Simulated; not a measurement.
# La3In, r2SCAN: a self-consistent calculation at fixed positions

Program: an electronic-structure code (development build), plane waves with its own PAW datasets. The cell is a known structure type with other elements put in, at an estimated volume, with no exact symmetry. It was generated, and needn't be a real material.

## Input

Lengths are in Å, energies in eV and positions fractional. Keys for the starting density, mixing and convergence are left out.

```yaml
crystal:
  lattice:
    - [5.01853955, 0.04907619, 0.00016335]
    - [0.04907619, 5.01068258, -0.02287865]
    - [0.00016335, -0.02287865, 4.96096194]
  atoms:
    - { symbol: La, position: [0.963531, 0.489332, 0.53497] }
    - { symbol: La, position: [0.481238, 0.98159, 0.490577] }
    - { symbol: La, position: [0.483001, 0.462442, 0.971124] }
    - { symbol: In, position: [0.015746, 0.984528, 0.042565] }
kpoints:
  mp_grid: { grid: [4, 4, 4], shift: [0.0, 0.0, 0.5] }
magnetization:
  spin_polarized: false
scf:
  occupations: { method: gaussian, width: 0.0357 }
  lower_state_search: "off"
hamiltonian:
  pseudopotentials: { kind: paw }
  xc: r2scan
basis:
  ecutwfc: 500
```

## Result

- Free energy: -24407.1450 eV per cell, -6101.7863 eV per atom (its zero depends on the PAW datasets)
- Energy extrapolated to zero smearing: -24407.1427 eV per cell
- Valence electrons: 46
- k-points at the start of the run: 32
- Spin: not polarised

Electrons near each atom are the smooth valence density's integral over a sphere (radii in Å: La 1.40, In 1.40). The spheres may overlap, only waves up to 11 Å⁻¹ are summed, and the values aren't ionic charges.

| Atom | Electrons |
|---|---|
| La 1 | 8.32 |
| La 2 | 8.32 |
| La 3 | 8.32 |
| In 4 | 11.54 |

Long-wave Fourier components of the smooth valence density, as its integral over the cell times exp(-iG·r), in electrons:

| h k l | d, Å | Re | Im |
|---|---|---|---|
| 1 0 0 | 5.018 | 3.04 | -1.04 |
| 0 1 0 | 5.010 | 3.33 | -0.35 |
| 0 0 1 | 4.961 | 2.86 | -0.30 |
| 1 1 0 | 3.580 | 3.71 | -0.99 |
| 0 1 -1 | 3.541 | 2.87 | 3.98 |
| 1 0 1 | 3.528 | 3.21 | -3.71 |
| 1 0 -1 | 3.527 | 4.00 | -0.06 |
| 1 -1 0 | 3.511 | 3.54 | -3.15 |
| 0 1 1 | 3.509 | 3.99 | -5.12 |
| 1 1 -1 | 2.912 | 17.6 | 5.01 |
| 1 1 1 | 2.894 | 17.4 | 1.24 |
| 1 -1 1 | 2.875 | 17.3 | -3.02 |
| 1 -1 -1 | 2.857 | 17.5 | 0.54 |
| 2 0 0 | 2.509 | 14.0 | 1.19 |

This state isn't known to be the ground state.
